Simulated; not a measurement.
# Ge2Ca2, a composed functional: a self-consistent calculation at fixed positions

Program: an electronic-structure code (development build), plane waves with its own PAW datasets. The cell is a known structure type with other elements put in, then strained and with its atoms displaced. It was generated, and needn't be a real material.

## Input

Lengths are in Å, energies in eV and positions fractional. Keys for the starting density, mixing and convergence are left out.

```yaml
crystal:
  lattice:
    - [-4.031427, -0.022647, 0.008393]
    - [-0.026585, -4.667273, -0.023139]
    - [0.001707, 2.360846, 5.483442]
  atoms:
    - { symbol: Ge, position: [0.808877, 0.022608, 0.124906] }
    - { symbol: Ge, position: [0.269203, 0.894687, 0.941942] }
    - { symbol: Ca, position: [0.76514, 0.348368, 0.709116] }
    - { symbol: Ca, position: [0.301137, 0.568639, 0.304228] }
kpoints:
  mp_grid: { grid: [5, 4, 4], shift: [0.0, 0.0, 0.5] }
magnetization:
  spin_polarized: false
scf:
  occupations: { method: fermi_dirac, width: 0.0251 }
  lower_state_search: "off"
hamiltonian:
  pseudopotentials: { kind: paw }
  xc:
    exchange: { pbe: { weight: 1.0, kappa: 1.151, mu: 0.1577 } }
    correlation: pbe
basis:
  ecutwfc: 420
```

## Result

- Free energy: -12137.8897 eV per cell, -3034.4724 eV per atom (its zero depends on the PAW datasets)
- Energy extrapolated to zero smearing: -12137.8873 eV per cell
- Valence electrons: 48
- k-points at the start of the run: 40
- Spin: not polarised

Electrons near each atom are the smooth valence density's integral over a sphere (radii in Å: Ge 1.40, Ca 1.40). The spheres may overlap, only waves up to 11 Å⁻¹ are summed, and the values aren't ionic charges.

| Atom | Electrons |
|---|---|
| Ge 1 | 13.34 |
| Ge 2 | 13.34 |
| Ca 3 | 8.43 |
| Ca 4 | 8.44 |

Long-wave Fourier components of the smooth valence density, as its integral over the cell times exp(-iG·r), in electrons:

| h k l | d, Å | Re | Im |
|---|---|---|---|
| 0 0 1 | 5.472 | 15.6 | -4.14 |
| 0 1 -1 | 4.308 | 15.0 | 8.61 |
| 0 1 0 | 4.277 | 9.74 | 2.59 |
| 1 0 0 | 4.031 | 1.19 | -0.37 |
| 1 0 1 | 3.252 | 1.26 | -3.11 |
| 1 0 -1 | 3.239 | 2.54 | -1.63 |
| 1 1 -1 | 2.957 | -10.5 | -1.11 |
| 1 1 0 | 2.951 | 17.6 | 0.56 |
| 1 -1 1 | 2.931 | 13.4 | -8.84 |
| 1 -1 0 | 2.916 | -9.91 | 5.24 |
| 0 1 -2 | 2.888 | 20.9 | 12.4 |
| 0 1 1 | 2.860 | 19.1 | 2.47 |
| 0 0 2 | 2.736 | -1.85 | -2.28 |
| 1 1 -2 | 2.352 | -10.5 | -4.27 |

This state isn't known to be the ground state.
